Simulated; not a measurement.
# Br4Se4, a composed functional: a self-consistent calculation at fixed positions

Program: an electronic-structure code (development build), plane waves with its own PAW datasets. The cell is a known structure type with other elements put in, at an estimated volume, with no exact symmetry. It was generated, and needn't be a real material.

## Input

Lengths are in Å, energies in eV and positions fractional. Keys for the starting density, mixing and convergence are left out.

```yaml
crystal:
  lattice:
    - [-13.9566724, -0.02930874, -0.16177343]
    - [0.02407528, -3.44700011, 2.67941579]
    - [0.03882348, 3.41650489, 2.63994793]
  atoms:
    - { symbol: Br, position: [0.848029, 0.944344, 0.047043] }
    - { symbol: Br, position: [0.169171, 0.057347, 0.93403] }
    - { symbol: Br, position: [0.668578, 0.400253, 0.59666] }
    - { symbol: Br, position: [0.338354, 0.578109, 0.474795] }
    - { symbol: Se, position: [0.959341, 0.200609, 0.41248] }
    - { symbol: Se, position: [0.046591, 0.404455, 0.183923] }
    - { symbol: Se, position: [0.543431, 0.674652, 0.923102] }
    - { symbol: Se, position: [0.451541, 0.875668, 0.662532] }
kpoints:
  mp_grid: { grid: [2, 4, 4], shift: [0.0, 0.0, 0.5] }
magnetization:
  spin_polarized: false
scf:
  occupations: { method: cold, width: 0.029 }
  lower_state_search: "off"
hamiltonian:
  pseudopotentials: { kind: paw }
  xc: { exchange: rpbe, correlation: pbe }
basis:
  ecutwfc: 420
```

## Result

- Free energy: -33055.8211 eV per cell, -4131.9776 eV per atom (its zero depends on the PAW datasets)
- Energy extrapolated to zero smearing: -33055.8211 eV per cell
- Valence electrons: 92
- k-points at the start of the run: 16
- Spin: not polarised

Electrons near each atom are the smooth valence density's integral over a sphere (radii in Å: Br 1.40, Se 1.40). The spheres may overlap, only waves up to 11 Å⁻¹ are summed, and the values aren't ionic charges.

| Atom | Electrons |
|---|---|
| Br 1 | 6.14 |
| Br 2 | 6.08 |
| Br 3 | 6.06 |
| Br 4 | 6.39 |
| Se 5 | 15.66 |
| Se 6 | 15.59 |
| Se 7 | 15.33 |
| Se 8 | 15.70 |

Long-wave Fourier components of the smooth valence density, as its integral over the cell times exp(-iG·r), in electrons:

| h k l | d, Å | Re | Im |
|---|---|---|---|
| 1 0 0 | 13.954 | 0.43 | -1.24 |
| 2 0 0 | 6.977 | 38.6 | 0.52 |
| 3 0 0 | 4.651 | 0.99 | -0.91 |
| 0 1 0 | 4.227 | -2.56 | 0.40 |
| 0 0 1 | 4.180 | -0.70 | 0.81 |
| 1 -1 0 | 4.064 | -3.34 | 37.1 |
| 1 1 0 | 4.028 | 0.58 | -37.6 |
| 1 0 -1 | 4.028 | -1.72 | 35.2 |
| 1 0 1 | 3.981 | -2.11 | -32.6 |
| 2 -1 0 | 3.641 | 0.57 | 13.7 |
| 2 0 -1 | 3.620 | 0.55 | -14.1 |
| 2 1 0 | 3.590 | -5.91 | 15.8 |
| 2 0 1 | 3.553 | -2.05 | -19.3 |
| 4 0 0 | 3.488 | 12.0 | 1.19 |

This state isn't known to be the ground state.
